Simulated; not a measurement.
# LiZnP, PBE: a self-consistent calculation at fixed positions

Program: an electronic-structure code (development build), plane waves with its own PAW datasets. The cell is strained, with displaced atoms. It was generated, and needn't be a real material.

## Input

Lengths are in Å, energies in eV and positions fractional. Keys for the starting density, mixing and convergence are left out.

```yaml
crystal:
  lattice:
    - [0.162604, 2.829556, 2.88888]
    - [2.854222, 0.08271, 2.968774]
    - [2.809036, 2.864264, 0.127896]
  atoms:
    - { symbol: Li, position: [0.795915, 0.721689, 0.710009] }
    - { symbol: Zn, position: [0.158829, 0.205869, 0.284604] }
    - { symbol: P, position: [0.98353, 0.040838, 0.994788] }
kpoints:
  mp_grid: { grid: [6, 6, 6], shift: [0.0, 0.0, 0.5] }
magnetization:
  spin_polarized: false
scf:
  occupations: { method: fermi_dirac }
  lower_state_search: "off"
hamiltonian:
  pseudopotentials: { kind: paw }
  xc: pbe
basis:
  ecutwfc: 420
```

## Result

- Free energy: -4280.2932 eV per cell, -1426.7644 eV per atom (its zero depends on the PAW datasets)
- Energy extrapolated to zero smearing: -4280.2926 eV per cell
- Valence electrons: 20
- k-points at the start of the run: 108
- Spin: not polarised

Electrons near each atom are the smooth valence density's integral over a sphere (radii in Å: Li 1.40, Zn 1.40, P 1.39). The spheres may overlap, only waves up to 11 Å⁻¹ are summed, and the values aren't ionic charges.

| Atom | Electrons |
|---|---|
| Li 1 | 3.27 |
| Zn 2 | 11.54 |
| P 3 | 4.85 |

Long-wave Fourier components of the smooth valence density, as the integral over the cell of the density times exp(-iG·r), in electrons:

| h k l | d, Å | Re | Im |
|---|---|---|---|
| 1 1 1 | 3.384 | -2.63 | 4.92 |
| 0 1 0 | 3.252 | 4.13 | -7.07 |
| 0 0 1 | 3.186 | -0.26 | -6.54 |
| 1 0 0 | 3.130 | 7.20 | -5.17 |
| 1 1 0 | 2.859 | -5.56 | -6.23 |
| 1 0 1 | 2.803 | -7.83 | -2.55 |
| 0 1 1 | 2.743 | -8.16 | -1.58 |
| 1 2 1 | 2.056 | 5.72 | 5.50 |
| 2 1 1 | 2.016 | 4.06 | 5.76 |
| 1 1 2 | 2.002 | 7.43 | 3.10 |
| 0 1 -1 | 1.987 | 7.26 | 2.85 |
| 1 -1 0 | 1.921 | 7.38 | 1.21 |
| 1 0 -1 | 1.910 | 5.71 | 3.64 |
| 2 2 1 | 1.765 | 5.63 | 0.90 |

This state isn't known to be the ground state.
